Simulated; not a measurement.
# Sc3Ag3In3, r2SCAN: a self-consistent calculation at fixed positions

Program: an electronic-structure code (development build), plane waves with its own PAW datasets. The cell is a known structure type with other elements put in, at an estimated volume, with no exact symmetry. It was generated, and needn't be a real material.

## Input

Lengths are in Å, energies in eV and positions fractional. Keys for the starting density, mixing and convergence are left out.

```yaml
crystal:
  lattice:
    - [3.48858223, 6.15134832, 0.06995404]
    - [-3.57985819, 6.20404652, -0.0822465]
    - [0.09324977, -0.00434864, 4.39262131]
  atoms:
    - { symbol: Sc, position: [0.536844, 0.44256, 0.479393] }
    - { symbol: Sc, position: [0.425495, 0.990666, 0.48027] }
    - { symbol: Sc, position: [0.991964, 0.592576, 0.461577] }
    - { symbol: Ag, position: [0.283519, 0.746238, 0.98832] }
    - { symbol: Ag, position: [0.743895, 0.01429, 0.044184] }
    - { symbol: Ag, position: [0.999914, 0.244606, 0.965164] }
    - { symbol: In, position: [0.648857, 0.691664, 0.970486] }
    - { symbol: In, position: [0.311154, 0.361628, 0.968215] }
    - { symbol: In, position: [0.982038, 0.947935, 0.528479] }
kpoints:
  mp_grid: { grid: [3, 3, 4], shift: [0.0, 0.0, 0.5] }
magnetization:
  spin_polarized: false
scf:
  occupations: { method: gaussian, width: 0.0317 }
  lower_state_search: "off"
hamiltonian:
  pseudopotentials: { kind: paw }
  xc: r2scan
basis:
  ecutwfc: 500
```

## Result

- Free energy: -46070.5377 eV per cell, -5118.9486 eV per atom (its zero depends on the PAW datasets)
- Energy extrapolated to zero smearing: -46070.5362 eV per cell
- Valence electrons: 129
- k-points at the start of the run: 18
- Spin: not polarised

Electrons near each atom are the smooth valence density's integral over a sphere (radii in Å: Sc 1.40, Ag 1.40, In 1.40). The spheres may overlap, only waves up to 11 Å⁻¹ are summed, and the values aren't ionic charges.

| Atom | Electrons |
|---|---|
| Sc 1 | 9.35 |
| Sc 2 | 9.34 |
| Sc 3 | 9.50 |
| Ag 4 | 18.33 |
| Ag 5 | 18.23 |
| Ag 6 | 18.07 |
| In 7 | 11.81 |
| In 8 | 11.73 |
| In 9 | 11.70 |

Long-wave Fourier components of the smooth valence density, as its integral over the cell times exp(-iG·r), in electrons:

| h k l | d, Å | Re | Im |
|---|---|---|---|
| 1 1 0 | 6.177 | 10.2 | 3.30 |
| 0 1 0 | 6.171 | 9.29 | 6.35 |
| 1 0 0 | 6.093 | 5.05 | -1.33 |
| 0 0 1 | 4.390 | 31.2 | 1.76 |
| 0 1 -1 | 3.643 | 0.66 | -1.44 |
| 1 0 1 | 3.624 | 4.72 | 1.97 |
| 1 1 -1 | 3.581 | -3.06 | -9.08 |
| 1 2 0 | 3.581 | 4.41 | 15.6 |
| 1 1 1 | 3.576 | 10.7 | -5.08 |
| 2 1 0 | 3.535 | -3.79 | -10.9 |
| 1 -1 0 | 3.531 | 3.78 | 23.5 |
| 0 1 1 | 3.514 | 4.06 | -6.52 |
| 1 0 -1 | 3.502 | -5.05 | -3.82 |
| 2 2 0 | 3.089 | -4.16 | 3.96 |

This state isn't known to be the ground state.
